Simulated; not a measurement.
# O4Bi2BrEr, r2SCAN +U: a self-consistent calculation at fixed positions

Program: an electronic-structure code (development build), plane waves with its own PAW datasets. The cell is a known structure type with other elements put in, at an estimated volume. It was generated, and needn't be a real material.

## Input

Lengths are in Å, energies in eV and positions fractional. Keys for the starting density, mixing and convergence are left out.

```yaml
crystal:
  lattice:
    - [3.846495, 0.0, 0.0]
    - [0.0, 3.846495, 0.0]
    - [0.0, 0.0, 9.448121]
  atoms:
    - { symbol: O, position: [0.0, 0.5, 0.1395] }
    - { symbol: O, position: [0.5, 0.0, 0.1395] }
    - { symbol: O, position: [0.0, 0.5, 0.8605] }
    - { symbol: O, position: [0.5, 0.0, 0.8605] }
    - { symbol: Bi, position: [0.5, 0.5, 0.258] }
    - { symbol: Bi, position: [0.5, 0.5, 0.742] }
    - { symbol: Br, position: [0.0, 0.0, 0.5] }
    - { symbol: Er, position: [0.0, 0.0, 0.0], spin: 3.0 }
kpoints:
  mp_grid: { grid: [5, 5, 2], shift: [0.0, 0.0, 0.0] }
magnetization:
  spin_polarized: true
scf:
  occupations: { method: methfessel_paxton, width: 0.0518 }
hamiltonian:
  pseudopotentials: { kind: paw }
  xc: r2scan
  hubbard:
    projectors: all-electron-ortho-atomic
    sites: [{ species: Er, l: f, u_eff: 5.88 }]
    double_counting: amf
basis:
  ecutwfc: 500
```

## Result

- Free energy: -42000.5708 eV per cell, -5250.0713 eV per atom (its zero depends on the PAW datasets)
- Energy extrapolated to zero smearing: -42000.5708 eV per cell
- Valence electrons: 83
- k-points at the start of the run: 26 (the crystal's symmetry wasn't imposed)
- Spin: collinear
- Total spin moment of the cell: about 3.0 μB

Electrons near each atom are the smooth valence density's integral over a sphere (radii in Å: O 0.95, Bi 1.40, Br 1.40, Er 1.40). The spheres may overlap, only waves up to 11 Å⁻¹ are summed, and the values aren't ionic charges. The spin moments are the program's own, from other spheres that don't overlap.

| Atom | Electrons | Spin moment, μB |
|---|---|---|
| O 1 | 5.76 | 0.00 |
| O 2 | 5.76 | 0.00 |
| O 3 | 5.76 | 0.00 |
| O 4 | 5.76 | 0.00 |
| Bi 5 | 12.72 | 0.00 |
| Bi 6 | 12.72 | 0.00 |
| Br 7 | 6.08 | 0.00 |
| Er 8 | 19.93 | 2.98 |

Eigenvalues of the Hubbard occupation matrices (spin up; spin down):

- Er 8 4f: 1.00 1.00 1.00 1.00 1.00 1.00 1.00; 0.01 0.01 0.01 1.00 1.00 1.00 1.00

Long-wave Fourier components of the smooth valence density, as its integral over the cell times exp(-iG·r), in electrons:

| h k l | d, Å | Re | Im |
|---|---|---|---|
| 0 0 1 | 9.448 | 27.9 | 0.00 |
| 0 0 2 | 4.724 | -2.95 | 0.00 |
| 0 1 0 | 3.846 | 1.32 | 0.00 |
| 1 0 0 | 3.846 | 1.32 | 0.00 |
| 0 1 1 | 3.563 | 13.2 | 0.00 |
| 0 1 -1 | 3.563 | 13.2 | 0.00 |
| 1 0 1 | 3.563 | 13.2 | 0.00 |
| 1 0 -1 | 3.563 | 13.2 | 0.00 |
| 0 0 3 | 3.149 | -2.14 | 0.00 |
| 0 1 2 | 2.983 | 32.7 | 0.00 |
| 0 1 -2 | 2.983 | 32.7 | 0.00 |
| 1 0 2 | 2.983 | 32.7 | 0.00 |
| 1 0 -2 | 2.983 | 32.7 | 0.00 |
| 1 1 0 | 2.720 | 12.8 | 0.00 |

This state isn't known to be the ground state. An open f shell has many self-consistent states, and a run often ends in a higher one.
